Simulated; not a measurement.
# O12Fe2Sr4Mo2, PBE +U: a self-consistent calculation at fixed positions

Program: an electronic-structure code (development build), plane waves with its own PAW datasets. The cell is a known structure type with other elements put in, at an estimated volume. It was generated, and needn't be a real material.

## Input

Lengths are in Å, energies in eV and positions fractional. Keys for the starting density, mixing and convergence are left out.

```yaml
crystal:
  lattice:
    - [4.00642805, 8.0128561, 4.00642805]
    - [4.00642805, 0.0, 4.00642805]
    - [-4.00642805, 0.0, 4.00642805]
  atoms:
    - { symbol: O, position: [0.0, 0.25, 0.75] }
    - { symbol: O, position: [0.5, 0.25, 0.25] }
    - { symbol: O, position: [0.25, 0.75, 0.0] }
    - { symbol: O, position: [0.75, 0.75, 0.5] }
    - { symbol: O, position: [0.0, 0.75, 0.25] }
    - { symbol: O, position: [0.5, 0.75, 0.75] }
    - { symbol: O, position: [0.25, 0.25, 0.5] }
    - { symbol: O, position: [0.75, 0.25, 0.0] }
    - { symbol: O, position: [0.0, 0.25, 0.25] }
    - { symbol: O, position: [0.5, 0.25, 0.75] }
    - { symbol: O, position: [0.0, 0.75, 0.75] }
    - { symbol: O, position: [0.5, 0.75, 0.25] }
    - { symbol: Fe, position: [0.0, 0.5, 0.5] }
    - { symbol: Fe, position: [0.5, 0.5, 0.0] }
    - { symbol: Sr, position: [0.25, 0.25, 0.0] }
    - { symbol: Sr, position: [0.75, 0.25, 0.5] }
    - { symbol: Sr, position: [0.25, 0.75, 0.5] }
    - { symbol: Sr, position: [0.75, 0.75, 0.0] }
    - { symbol: Mo, position: [0.0, 0.0, 0.0] }
    - { symbol: Mo, position: [0.5, 0.0, 0.5] }
kpoints:
  mp_grid: { grid: [3, 4, 3], shift: [0.0, 0.0, 0.0] }
magnetization:
  spin_polarized: true
scf:
  occupations: { method: cold, width: 0.1202 }
hamiltonian:
  pseudopotentials: { kind: paw }
  xc: pbe
  hubbard:
    projectors: all-electron-ortho-atomic
    sites: [{ species: Fe, l: d, u_eff: 3.33 }]
basis:
  ecutwfc: 420
```

## Result

- Free energy: -39871.7627 eV per cell, -1993.5881 eV per atom (its zero depends on the PAW datasets)
- Energy extrapolated to zero smearing: -39871.7596 eV per cell
- Valence electrons: 172
- k-points at the start of the run: 14
- Spin: collinear
- Total spin moment of the cell: about 8.0 μB

Electrons near each atom are the smooth valence density's integral over a sphere (radii in Å: O 0.95, Fe 1.40, Sr 1.40, Mo 1.40). The spheres may overlap, only waves up to 11 Å⁻¹ are summed, and the values aren't ionic charges. The spin moments are the program's own, from other spheres that don't overlap.

| Atom | Electrons | Spin moment, μB |
|---|---|---|
| O 1 | 5.70 | 0.08 |
| O 2 | 5.70 | 0.08 |
| O 3 | 5.70 | 0.08 |
| O 4 | 5.70 | 0.08 |
| O 5 | 5.70 | 0.08 |
| O 6 | 5.70 | 0.08 |
| O 7 | 5.70 | 0.08 |
| O 8 | 5.70 | 0.08 |
| O 9 | 5.70 | 0.08 |
| O 10 | 5.70 | 0.08 |
| O 11 | 5.70 | 0.08 |
| O 12 | 5.70 | 0.08 |
| Fe 13 | 15.93 | 3.77 |
| Fe 14 | 15.93 | 3.77 |
| Sr 15 | 8.00 | 0.00 |
| Sr 16 | 8.00 | 0.00 |
| Sr 17 | 8.00 | 0.00 |
| Sr 18 | 8.00 | 0.00 |
| Mo 19 | 13.15 | -0.34 |
| Mo 20 | 13.15 | -0.34 |

Long-wave Fourier components of the smooth valence density, as its integral over the cell times exp(-iG·r), in electrons:

| h k l | d, Å | Re | Im |
|---|---|---|---|
| 2 1 0 | 4.626 | -6.06 | 0.00 |
| 0 1 0 | 4.626 | -6.06 | 0.00 |
| 1 0 1 | 4.626 | -6.06 | 0.00 |
| 1 0 -1 | 4.626 | -6.06 | 0.00 |
| 1 1 1 | 4.006 | 40.7 | 0.00 |
| 1 1 -1 | 4.006 | 40.7 | 0.00 |
| 2 0 0 | 4.006 | 40.7 | 0.00 |
| 3 1 1 | 2.833 | 35.6 | 0.00 |
| 3 1 -1 | 2.833 | 35.6 | 0.00 |
| 0 0 2 | 2.833 | 35.6 | 0.00 |
| 1 -1 1 | 2.833 | 35.7 | 0.00 |
| 1 -1 -1 | 2.833 | 35.7 | 0.00 |
| 2 2 0 | 2.833 | 35.7 | 0.00 |
| 0 1 2 | 2.416 | -7.90 | 0.00 |

This state isn't known to be the ground state.
